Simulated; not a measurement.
# MnBa11O12, r2SCAN: a self-consistent calculation at fixed positions

Program: an electronic-structure code (development build), plane waves with its own PAW datasets. The cell is a crystal's, with a point defect. It was generated, and needn't be a real material.

## Input

Lengths are in Å, energies in eV and positions fractional. Keys for the starting density, mixing and convergence are left out.

```yaml
crystal:
  lattice:
    - [0.0, 5.60429072, 5.60429072]
    - [5.60429072, 0.0, 5.60429072]
    - [8.40643609, 8.40643609, 0.0]
  atoms:
    - { symbol: Mn, position: [0.0, 0.0, 0.0], spin: 5.0 }
    - { symbol: Ba, position: [0.0, 0.0, 0.333333333] }
    - { symbol: Ba, position: [0.0, 0.0, 0.666666667] }
    - { symbol: Ba, position: [0.0, 0.5, 0.0] }
    - { symbol: Ba, position: [0.0, 0.5, 0.333333333] }
    - { symbol: Ba, position: [0.0, 0.5, 0.666666667] }
    - { symbol: Ba, position: [0.5, 0.0, 0.0] }
    - { symbol: Ba, position: [0.5, 0.0, 0.333333333] }
    - { symbol: Ba, position: [0.5, 0.0, 0.666666667] }
    - { symbol: Ba, position: [0.5, 0.5, 0.0] }
    - { symbol: Ba, position: [0.5, 0.5, 0.333333333] }
    - { symbol: Ba, position: [0.5, 0.5, 0.666666667] }
    - { symbol: O, position: [0.25, 0.25, 0.166666667] }
    - { symbol: O, position: [0.25, 0.25, 0.5] }
    - { symbol: O, position: [0.258439507, 0.258439507, 0.827706995] }
    - { symbol: O, position: [0.258439507, 0.741560493, 0.172293005] }
    - { symbol: O, position: [0.25, 0.75, 0.5] }
    - { symbol: O, position: [0.258439507, 0.741560493, 0.827706995] }
    - { symbol: O, position: [0.741560493, 0.258439507, 0.172293005] }
    - { symbol: O, position: [0.75, 0.25, 0.5] }
    - { symbol: O, position: [0.741560493, 0.258439507, 0.827706995] }
    - { symbol: O, position: [0.741560493, 0.741560493, 0.172293005] }
    - { symbol: O, position: [0.75, 0.75, 0.5] }
    - { symbol: O, position: [0.75, 0.75, 0.833333333] }
kpoints:
  mp_grid: { grid: [3, 3, 2], shift: [0.5, 0.5, 0.5] }
magnetization:
  spin_polarized: true
scf:
  occupations: { method: fermi_dirac }
hamiltonian:
  pseudopotentials: { kind: paw }
  xc: r2scan
basis:
  ecutwfc: 500
```

## Result

- Free energy: -76366.0298 eV per cell, -3181.9179 eV per atom (its zero depends on the PAW datasets)
- Energy extrapolated to zero smearing: -76366.0298 eV per cell
- Valence electrons: 197
- k-points at the start of the run: 6
- Spin: collinear
- Total spin moment of the cell: about 5.0 μB

Electrons near each atom are the smooth valence density's integral over a sphere (radii in Å: Mn 1.40, Ba 1.40, O 0.95). The spheres may overlap, only waves up to 11 Å⁻¹ are summed, and the values aren't ionic charges. The spin moments are the program's own, from other spheres that don't overlap.

| Atom | Electrons | Spin moment, μB |
|---|---|---|
| Mn 1 | 13.35 | 4.72 |
| Ba 2 | 7.39 | 0.00 |
| Ba 3 | 7.39 | 0.00 |
| Ba 4 | 7.38 | 0.00 |
| Ba 5 | 7.39 | 0.00 |
| Ba 6 | 7.39 | 0.00 |
| Ba 7 | 7.38 | 0.00 |
| Ba 8 | 7.39 | 0.00 |
| Ba 9 | 7.39 | 0.00 |
| Ba 10 | 7.38 | 0.00 |
| Ba 11 | 7.40 | 0.00 |
| Ba 12 | 7.40 | 0.00 |
| O 13 | 5.60 | 0.00 |
| O 14 | 5.60 | 0.00 |
| O 15 | 5.56 | 0.01 |
| O 16 | 5.56 | 0.01 |
| O 17 | 5.60 | 0.00 |
| O 18 | 5.56 | 0.01 |
| O 19 | 5.56 | 0.01 |
| O 20 | 5.60 | 0.00 |
| O 21 | 5.56 | 0.01 |
| O 22 | 5.56 | 0.01 |
| O 23 | 5.60 | 0.00 |
| O 24 | 5.60 | 0.00 |

Long-wave Fourier components of the smooth valence density, as its integral over the cell times exp(-iG·r), in electrons:

| h k l | d, Å | Re | Im |
|---|---|---|---|
| 0 0 1 | 9.707 | 4.27 | 0.00 |
| 1 1 1 | 6.864 | 4.29 | 0.00 |
| 1 0 1 | 6.471 | 5.09 | 0.00 |
| 0 1 1 | 6.471 | 5.09 | 0.00 |
| 0 1 0 | 6.471 | 3.94 | 0.00 |
| 1 0 0 | 6.471 | 3.94 | 0.00 |
| 1 1 2 | 5.604 | 4.28 | 0.00 |
| 1 1 0 | 5.604 | 6.01 | 0.00 |
| 0 0 2 | 4.854 | 4.25 | 0.00 |
| 0 1 2 | 4.708 | 6.73 | 0.00 |
| 1 0 2 | 4.708 | 6.73 | 0.00 |
| 0 1 -1 | 4.708 | 5.28 | 0.00 |
| 1 0 -1 | 4.708 | 5.28 | 0.00 |
| 1 1 3 | 3.963 | 6.65 | 0.00 |

This state isn't known to be the ground state.
